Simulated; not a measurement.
# SbBa2O6Nd, PBE: a self-consistent calculation at fixed positions

Program: an electronic-structure code (development build), plane waves with its own PAW datasets. The cell is strained, with displaced atoms. It was generated, and needn't be a real material.

## Input

Lengths are in Å, energies in eV and positions fractional. Keys for the starting density, mixing and convergence are left out.

```yaml
crystal:
  lattice:
    - [-0.069454, 4.119403, 4.127538]
    - [4.125543, -0.022322, 4.080406]
    - [4.14999, 4.096718, -0.046769]
  atoms:
    - { symbol: Sb, position: [0.006613, 0.982203, 0.981489] }
    - { symbol: Ba, position: [0.222664, 0.278818, 0.247003] }
    - { symbol: Ba, position: [0.729592, 0.741401, 0.750286] }
    - { symbol: O, position: [0.707508, 0.25019, 0.263485] }
    - { symbol: O, position: [0.17586, 0.768534, 0.27804] }
    - { symbol: O, position: [0.219345, 0.813088, 0.745404] }
    - { symbol: O, position: [0.736945, 0.226894, 0.764419] }
    - { symbol: O, position: [0.233845, 0.248043, 0.749283] }
    - { symbol: O, position: [0.77558, 0.761949, 0.226045] }
    - { symbol: Nd, position: [0.500012, 0.505097, 0.493262] }
kpoints:
  mp_grid: { grid: [4, 4, 4], shift: [0.5, 0.5, 0.5] }
magnetization:
  spin_polarized: false
scf:
  occupations: { method: fermi_dirac }
  lower_state_search: "off"
hamiltonian:
  pseudopotentials: { kind: paw }
  xc: pbe
basis:
  ecutwfc: 420
```

## Result

- Free energy: -29125.3452 eV per cell, -2912.5345 eV per atom (its zero depends on the PAW datasets)
- Energy extrapolated to zero smearing: -29125.0721 eV per cell
- Valence electrons: 85
- k-points at the start of the run: 32
- Spin: not polarised

Electrons near each atom are the smooth valence density's integral over a sphere (radii in Å: Sb 1.40, Ba 1.40, O 0.95, Nd 1.40). The spheres may overlap, only waves up to 11 Å⁻¹ are summed, and the values aren't ionic charges.

| Atom | Electrons |
|---|---|
| Sb 1 | 14.65 |
| Ba 2 | 7.41 |
| Ba 3 | 7.41 |
| O 4 | 5.71 |
| O 5 | 5.76 |
| O 6 | 5.95 |
| O 7 | 5.77 |
| O 8 | 5.73 |
| O 9 | 5.83 |
| Nd 10 | 12.19 |

Long-wave Fourier components of the smooth valence density, as its integral over the cell times exp(-iG·r), in electrons:

| h k l | d, Å | Re | Im |
|---|---|---|---|
| 1 0 0 | 4.833 | 4.85 | 0.03 |
| 0 0 1 | 4.798 | 1.28 | 1.01 |
| 0 1 0 | 4.761 | 4.03 | 1.22 |
| 1 1 1 | 4.727 | 5.65 | 2.12 |
| 0 1 1 | 4.171 | 19.5 | 4.73 |
| 1 1 0 | 4.127 | 19.0 | 3.47 |
| 1 0 1 | 4.119 | 19.6 | 0.63 |
| 1 0 -1 | 2.967 | 12.3 | 1.46 |
| 1 -1 0 | 2.947 | 14.1 | -5.61 |
| 0 1 -1 | 2.915 | 12.2 | -2.84 |
| 1 1 2 | 2.915 | 12.1 | 4.42 |
| 2 1 1 | 2.915 | 13.0 | 1.35 |
| 1 2 1 | 2.901 | 12.5 | 5.78 |
| 1 -1 -1 | 2.534 | 4.71 | -1.40 |

This state isn't known to be the ground state.
